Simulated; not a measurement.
# Au2TmIr, PBE: a self-consistent calculation at fixed positions

Program: an electronic-structure code (development build), plane waves with its own PAW datasets. The cell is a known structure type with other elements put in, then strained and with its atoms displaced. It was generated, and needn't be a real material.

## Input

Lengths are in Å, energies in eV and positions fractional. Keys for the starting density, mixing and convergence are left out.

```yaml
crystal:
  lattice:
    - [-0.047899, 3.331655, 3.207796]
    - [3.210567, -0.045851, 3.205748]
    - [3.16117, 3.28021, 0.003546]
  atoms:
    - { symbol: Au, position: [0.241235, 0.265603, 0.228332] }
    - { symbol: Au, position: [0.757256, 0.74111, 0.759376] }
    - { symbol: Tm, position: [0.512318, 0.527338, 0.470797] }
    - { symbol: Ir, position: [0.009742, 0.024517, 0.987493] }
kpoints:
  mp_grid: { grid: [5, 5, 5], shift: [0.0, 0.5, 0.0] }
magnetization:
  spin_polarized: false
scf:
  occupations: { method: fermi_dirac }
  lower_state_search: "off"
hamiltonian:
  pseudopotentials: { kind: paw }
  xc: pbe
basis:
  ecutwfc: 420
```

## Result

- Free energy: -51145.7720 eV per cell, -12786.4430 eV per atom (its zero depends on the PAW datasets)
- Energy extrapolated to zero smearing: -51145.5609 eV per cell
- Valence electrons: 78
- k-points at the start of the run: 63
- Spin: not polarised

Electrons near each atom are the smooth valence density's integral over a sphere (radii in Å: Au 1.40, Tm 1.40, Ir 1.40). The spheres may overlap, only waves up to 11 Å⁻¹ are summed, and the values aren't ionic charges.

| Atom | Electrons |
|---|---|
| Au 1 | 18.07 |
| Au 2 | 18.07 |
| Tm 3 | 21.15 |
| Ir 4 | 15.94 |

Long-wave Fourier components of the smooth valence density, as its integral over the cell times exp(-iG·r), in electrons:

| h k l | d, Å | Re | Im |
|---|---|---|---|
| 1 0 0 | 3.787 | -4.27 | 0.64 |
| 0 1 0 | 3.784 | -7.71 | 1.23 |
| 1 1 1 | 3.714 | -7.71 | -0.51 |
| 0 0 1 | 3.709 | -2.76 | -2.18 |
| 1 0 1 | 3.328 | 2.39 | 0.87 |
| 0 1 1 | 3.209 | 2.19 | -1.05 |
| 1 1 0 | 3.205 | 1.48 | -5.93 |
| 1 -1 0 | 2.345 | 38.3 | 2.40 |
| 2 1 1 | 2.310 | 37.5 | -2.82 |
| 0 1 -1 | 2.307 | 36.5 | -7.24 |
| 1 1 2 | 2.276 | 36.8 | 2.14 |
| 1 2 1 | 2.268 | 36.4 | -5.04 |
| 1 0 -1 | 2.267 | 36.4 | -4.88 |
| 2 0 1 | 2.010 | -8.71 | -0.73 |

This state isn't known to be the ground state.
